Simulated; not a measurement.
# Ti2Fe2O6, r2SCAN: a self-consistent calculation at fixed positions

Program: an electronic-structure code (development build), plane waves with its own PAW datasets. The cell is a known structure type with other elements put in, at an estimated volume. It was generated, and needn't be a real material.

## Input

Lengths are in Å, energies in eV and positions fractional. Keys for the starting density, mixing and convergence are left out.

```yaml
crystal:
  lattice:
    - [2.45879777, 4.25876051, 0.0]
    - [-2.45879777, 4.25876051, 0.0]
    - [-2.45879777, 1.4195835, 4.50763642]
  atoms:
    - { symbol: Ti, position: [0.35563, 0.28874, 0.06689] }
    - { symbol: Ti, position: [0.64437, 0.71126, 0.93311] }
    - { symbol: Fe, position: [0.14496, 0.71008, 0.43488] }
    - { symbol: Fe, position: [0.85504, 0.28992, 0.56512] }
    - { symbol: O, position: [0.56231, 0.21308, 0.73923] }
    - { symbol: O, position: [0.22461, 0.82308, 0.73923] }
    - { symbol: O, position: [0.95231, 0.48538, 0.73923] }
    - { symbol: O, position: [0.43769, 0.78692, 0.26077] }
    - { symbol: O, position: [0.77539, 0.17692, 0.26077] }
    - { symbol: O, position: [0.04769, 0.51462, 0.26077] }
kpoints:
  mp_grid: { grid: [5, 5, 4], shift: [0.0, 0.5, 0.0] }
magnetization:
  spin_polarized: false
scf:
  occupations: { method: fermi_dirac, width: 0.0296 }
  lower_state_search: "off"
hamiltonian:
  pseudopotentials: { kind: paw }
  xc: r2scan
basis:
  ecutwfc: 500
```

## Result

- Free energy: -17398.1339 eV per cell, -1739.8134 eV per atom (its zero depends on the PAW datasets)
- Energy extrapolated to zero smearing: -17398.1328 eV per cell
- Valence electrons: 92
- k-points at the start of the run: 51
- Spin: not polarised

Electrons near each atom are the smooth valence density's integral over a sphere (radii in Å: Ti 1.40, Fe 1.40, O 0.95). The spheres may overlap, only waves up to 11 Å⁻¹ are summed, and the values aren't ionic charges.

| Atom | Electrons |
|---|---|
| Ti 1 | 11.48 |
| Ti 2 | 11.48 |
| Fe 3 | 17.12 |
| Fe 4 | 17.12 |
| O 5 | 5.82 |
| O 6 | 5.82 |
| O 7 | 5.82 |
| O 8 | 5.82 |
| O 9 | 5.82 |
| O 10 | 5.82 |

Long-wave Fourier components of the smooth valence density, as its integral over the cell times exp(-iG·r), in electrons:

| h k l | d, Å | Re | Im |
|---|---|---|---|
| 0 0 1 | 4.508 | -10.1 | 0.00 |
| 1 0 0 | 4.062 | 7.23 | 0.00 |
| 1 1 0 | 4.062 | 7.23 | 0.00 |
| 0 1 1 | 4.062 | 7.23 | 0.00 |
| 1 0 -1 | 3.603 | -13.2 | 0.00 |
| 1 1 1 | 3.603 | -13.2 | 0.00 |
| 0 1 0 | 3.603 | -13.2 | 0.00 |
| 0 1 2 | 2.648 | -27.5 | 0.00 |
| 1 0 1 | 2.648 | -27.5 | 0.00 |
| 1 1 -1 | 2.648 | -27.5 | 0.00 |
| 2 1 0 | 2.459 | 21.1 | 0.00 |
| 1 2 1 | 2.459 | 21.1 | 0.00 |
| 1 -1 -1 | 2.459 | 21.1 | 0.00 |
| 0 1 -1 | 2.283 | -2.09 | 0.00 |

This state isn't known to be the ground state.
